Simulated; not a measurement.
# Re2Ti2, r2SCAN: a self-consistent calculation at fixed positions

Program: an electronic-structure code (development build), plane waves with its own PAW datasets. The cell is strained, with displaced atoms. It was generated, and needn't be a real material.

## Input

Lengths are in Å, energies in eV and positions fractional. Keys for the starting density, mixing and convergence are left out.

```yaml
crystal:
  lattice:
    - [6.173413, -0.001466, 0.001492]
    - [-0.000733, 3.086436, 0.003333]
    - [0.000746, 0.003333, 3.137834]
  atoms:
    - { symbol: Re, position: [0.990346, 0.030194, 0.035053] }
    - { symbol: Re, position: [0.475535, 0.987543, 0.026436] }
    - { symbol: Ti, position: [0.223178, 0.509014, 0.507792] }
    - { symbol: Ti, position: [0.747498, 0.4913, 0.444604] }
kpoints:
  mp_grid: { grid: [3, 6, 6], shift: [0.0, 0.5, 0.0] }
magnetization:
  spin_polarized: false
scf:
  occupations: { method: fermi_dirac, width: 0.0825 }
  lower_state_search: "off"
hamiltonian:
  pseudopotentials: { kind: paw }
  xc: r2scan
basis:
  ecutwfc: 500
```

## Result

- Free energy: -26771.5894 eV per cell, -6692.8973 eV per atom (its zero depends on the PAW datasets)
- Energy extrapolated to zero smearing: -26771.5510 eV per cell
- Valence electrons: 54
- k-points at the start of the run: 54
- Spin: not polarised

Electrons near each atom are the smooth valence density's integral over a sphere (radii in Å: Re 1.40, Ti 1.40). The spheres may overlap, only waves up to 11 Å⁻¹ are summed, and the values aren't ionic charges.

| Atom | Electrons |
|---|---|
| Re 1 | 13.96 |
| Re 2 | 13.75 |
| Ti 3 | 11.46 |
| Ti 4 | 11.38 |

Long-wave Fourier components of the smooth valence density, as its integral over the cell times exp(-iG·r), in electrons:

| h k l | d, Å | Re | Im |
|---|---|---|---|
| 1 0 0 | 6.173 | 1.73 | -1.05 |
| 0 0 1 | 3.138 | 2.29 | -5.61 |
| 2 0 0 | 3.087 | 2.04 | 0.90 |
| 0 1 0 | 3.086 | 1.93 | -0.94 |
| 1 0 1 | 2.798 | 1.57 | -0.72 |
| 1 0 -1 | 2.797 | -3.65 | -0.04 |
| 1 -1 0 | 2.761 | -1.99 | 1.15 |
| 1 1 0 | 2.760 | -0.12 | -2.74 |
| 0 1 1 | 2.203 | 20.6 | -1.09 |
| 2 0 1 | 2.201 | 20.8 | 3.73 |
| 2 0 -1 | 2.200 | 19.9 | 4.61 |
| 0 1 -1 | 2.198 | 21.1 | -0.13 |
| 2 -1 0 | 2.183 | 20.4 | 4.75 |
| 2 1 0 | 2.182 | 20.6 | 3.55 |

This state isn't known to be the ground state.
